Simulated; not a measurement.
# Li8, a composed functional: a self-consistent calculation at fixed positions

Program: an electronic-structure code (development build), plane waves with its own PAW datasets. The cell is disordered. It was generated, and needn't be a real material.

## Input

Lengths are in Å, energies in eV and positions fractional. Keys for the starting density, mixing and convergence are left out.

```yaml
crystal:
  lattice:
    - [4.946169, -0.379377, 0.490849]
    - [0.314412, 4.825625, -4.644243]
    - [0.247482, 1.797169, 5.701451]
  atoms:
    - { symbol: Li, position: [0.182653, 0.458688, 0.449038] }
    - { symbol: Li, position: [0.697247, 0.245629, 0.226671] }
    - { symbol: Li, position: [0.901892, 0.99293, 0.486562] }
    - { symbol: Li, position: [0.590742, 0.693774, 0.778715] }
    - { symbol: Li, position: [0.935568, 0.472241, 0.942145] }
    - { symbol: Li, position: [0.407237, 0.781317, 0.283909] }
    - { symbol: Li, position: [0.202598, 0.033559, 0.024369] }
    - { symbol: Li, position: [0.415175, 0.230936, 0.701734] }
kpoints:
  mp_grid: { grid: [4, 3, 4], shift: [0.5, 0.5, 0.0] }
magnetization:
  spin_polarized: false
scf:
  occupations: { method: fermi_dirac }
  lower_state_search: "off"
hamiltonian:
  pseudopotentials: { kind: paw }
  xc: { exchange: { slater: 0.67, rpw86: 0.33 }, correlation: pbe }
basis:
  ecutwfc: 420
```

## Result

- Free energy: -1610.6912 eV per cell, -201.3364 eV per atom (its zero depends on the PAW datasets)
- Energy extrapolated to zero smearing: -1610.6310 eV per cell
- Valence electrons: 24
- k-points at the start of the run: 24
- Spin: not polarised

Electrons near each atom are the smooth valence density's integral over a sphere (radii in Å: Li 1.40). The spheres may overlap, only waves up to 11 Å⁻¹ are summed, and the values aren't ionic charges.

| Atom | Electrons |
|---|---|
| Li 1 | 2.47 |
| Li 2 | 2.47 |
| Li 3 | 2.44 |
| Li 4 | 2.43 |
| Li 5 | 2.44 |
| Li 6 | 2.45 |
| Li 7 | 2.46 |
| Li 8 | 2.49 |

Long-wave Fourier components of the smooth valence density, as its integral over the cell times exp(-iG·r), in electrons:

| h k l | d, Å | Re | Im |
|---|---|---|---|
| 0 1 0 | 6.012 | 0.07 | -1.72 |
| 0 0 1 | 5.347 | -0.50 | -0.54 |
| 0 1 -1 | 5.312 | -0.28 | 1.63 |
| 1 0 0 | 4.951 | -1.00 | -1.11 |
| 1 -1 0 | 3.880 | -0.54 | 1.07 |
| 1 -1 1 | 3.846 | -0.20 | 0.00 |
| 1 0 1 | 3.802 | 0.03 | -0.44 |
| 1 1 0 | 3.766 | -0.20 | -1.83 |
| 1 0 -1 | 3.484 | 0.68 | 1.22 |
| 1 1 -1 | 3.433 | -1.25 | -1.43 |
| 0 1 1 | 3.336 | -0.44 | -1.45 |
| 0 2 -1 | 3.311 | -1.83 | -1.53 |
| 0 2 0 | 3.006 | 0.12 | -0.06 |
| 0 1 -2 | 2.973 | 3.16 | 1.69 |

This state isn't known to be the ground state.
